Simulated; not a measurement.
# Sb2Cd2Br2S4, a composed functional: a self-consistent calculation at fixed positions

Program: an electronic-structure code (development build), plane waves with its own PAW datasets. The cell is strained, with displaced atoms. It was generated, and needn't be a real material.

## Input

Lengths are in Å, energies in eV and positions fractional. Keys for the starting density, mixing and convergence are left out.

```yaml
crystal:
  lattice:
    - [0.006416, 3.805273, -0.009382]
    - [6.349518, -1.892078, 0.019154]
    - [0.16219, 0.023358, -9.602273]
  atoms:
    - { symbol: Sb, position: [0.275734, 0.559224, 0.302352] }
    - { symbol: Sb, position: [0.772196, 0.434293, 0.691598] }
    - { symbol: Cd, position: [0.012874, 0.998032, 0.997911] }
    - { symbol: Cd, position: [0.930115, 0.006856, 0.510656] }
    - { symbol: Br, position: [0.346977, 0.70266, 0.903996] }
    - { symbol: Br, position: [0.595272, 0.27476, 0.048215] }
    - { symbol: S, position: [0.309141, 0.677234, 0.572119] }
    - { symbol: S, position: [0.6951, 0.280586, 0.451048] }
    - { symbol: S, position: [0.917523, 0.876463, 0.25455] }
    - { symbol: S, position: [0.107196, 0.127611, 0.728437] }
kpoints:
  mp_grid: { grid: [5, 3, 2], shift: [0.0, 0.5, 0.5] }
magnetization:
  spin_polarized: false
scf:
  occupations: { method: fermi_dirac, width: 0.0145 }
  lower_state_search: "off"
hamiltonian:
  pseudopotentials: { kind: paw }
  xc: { exchange: r2scan, correlation: pbe }
basis:
  ecutwfc: 500
```

## Result

- Free energy: -38746.3715 eV per cell, -3874.6371 eV per atom (its zero depends on the PAW datasets)
- Energy extrapolated to zero smearing: -38746.3715 eV per cell
- Valence electrons: 108
- k-points at the start of the run: 15
- Spin: not polarised

Electrons near each atom are the smooth valence density's integral over a sphere (radii in Å: Sb 1.40, Cd 1.40, Br 1.40, S 1.32). The spheres may overlap, only waves up to 11 Å⁻¹ are summed, and the values aren't ionic charges.

| Atom | Electrons |
|---|---|
| Sb 1 | 12.71 |
| Sb 2 | 12.91 |
| Cd 3 | 18.66 |
| Cd 4 | 18.92 |
| Br 5 | 6.14 |
| Br 6 | 6.20 |
| S 7 | 5.38 |
| S 8 | 5.49 |
| S 9 | 5.28 |
| S 10 | 5.45 |

Long-wave Fourier components of the smooth valence density, as the integral over the cell of the density times exp(-iG·r), in electrons:

| h k l | d, Å | Re | Im |
|---|---|---|---|
| 0 0 1 | 9.602 | -9.18 | 3.83 |
| 0 1 0 | 6.352 | 13.5 | -1.78 |
| 0 1 1 | 5.334 | 15.4 | 1.76 |
| 0 1 -1 | 5.263 | 0.06 | 1.13 |
| 0 0 2 | 4.801 | 19.0 | -2.48 |
| 0 1 2 | 3.857 | 30.2 | -4.88 |
| 0 1 -2 | 3.804 | 44.8 | -1.57 |
| 1 0 0 | 3.648 | 26.1 | 3.82 |
| 1 -1 0 | 3.642 | 18.3 | 6.68 |
| 1 0 1 | 3.421 | -11.9 | -5.11 |
| 1 -1 1 | 3.406 | 15.7 | -12.1 |
| 1 -1 -1 | 3.405 | -6.02 | -6.96 |
| 1 0 -1 | 3.401 | 8.84 | -11.1 |
| 0 0 3 | 3.201 | 16.3 | 5.56 |

This state isn't known to be the ground state.
